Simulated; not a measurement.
# KAuF6, PBE: a self-consistent calculation at fixed positions

Program: an electronic-structure code (development build), plane waves with its own PAW datasets. The cell is strained, with displaced atoms. It was generated, and needn't be a real material.

## Input

Lengths are in Å, energies in eV and positions fractional. Keys for the starting density, mixing and convergence are left out.

```yaml
crystal:
  lattice:
    - [3.859702, 2.197066, 2.434644]
    - [-3.882618, 2.325094, 2.356249]
    - [0.099418, -4.349014, 2.241787]
  atoms:
    - { symbol: K, position: [0.492685, 0.486078, 0.493555] }
    - { symbol: Au, position: [0.994835, 0.997178, 0.999004] }
    - { symbol: F, position: [0.274058, 0.27661, 0.93887] }
    - { symbol: F, position: [0.947732, 0.280203, 0.262116] }
    - { symbol: F, position: [0.275241, 0.930371, 0.273559] }
    - { symbol: F, position: [0.072084, 0.743762, 0.720947] }
    - { symbol: F, position: [0.714516, 0.73092, 0.045629] }
    - { symbol: F, position: [0.729102, 0.026904, 0.711909] }
kpoints:
  mp_grid: { grid: [4, 4, 4], shift: [0.0, 0.0, 0.0] }
magnetization:
  spin_polarized: false
scf:
  occupations: { method: fermi_dirac }
  lower_state_search: "off"
hamiltonian:
  pseudopotentials: { kind: paw }
  xc: pbe
basis:
  ecutwfc: 420
```

## Result

- Free energy: -19532.0942 eV per cell, -2441.5118 eV per atom (its zero depends on the PAW datasets)
- Energy extrapolated to zero smearing: -19532.0942 eV per cell
- Valence electrons: 70
- k-points at the start of the run: 36
- Spin: not polarised

Electrons near each atom are the smooth valence density's integral over a sphere (radii in Å: K 1.40, Au 1.40, F 0.96). The spheres may overlap, only waves up to 11 Å⁻¹ are summed, and the values aren't ionic charges.

| Atom | Electrons |
|---|---|
| K 1 | 7.82 |
| Au 2 | 19.30 |
| F 3 | 6.67 |
| F 4 | 6.79 |
| F 5 | 6.67 |
| F 6 | 6.77 |
| F 7 | 6.70 |
| F 8 | 6.73 |

Long-wave Fourier components of the smooth valence density, as the integral over the cell of the density times exp(-iG·r), in electrons:

| h k l | d, Å | Re | Im |
|---|---|---|---|
| 1 0 0 | 4.908 | 15.8 | -0.67 |
| 0 1 0 | 4.891 | 17.1 | 1.45 |
| 0 0 1 | 4.699 | 16.0 | 0.20 |
| 0 1 -1 | 3.883 | 20.3 | -1.21 |
| 1 -1 0 | 3.869 | 20.6 | 1.33 |
| 1 0 -1 | 3.771 | 19.3 | 0.42 |
| 1 1 0 | 3.165 | 11.2 | 0.95 |
| 1 0 1 | 3.112 | 10.9 | 0.66 |
| 1 -1 1 | 3.046 | 18.1 | 2.96 |
| 0 1 1 | 3.045 | 9.12 | 1.44 |
| 1 1 -1 | 3.045 | 17.8 | -0.78 |
| 1 -1 -1 | 2.931 | 17.6 | -1.02 |
| 2 0 0 | 2.454 | 1.99 | -0.25 |
| 0 2 0 | 2.445 | 2.39 | 4.94 |

This state isn't known to be the ground state.
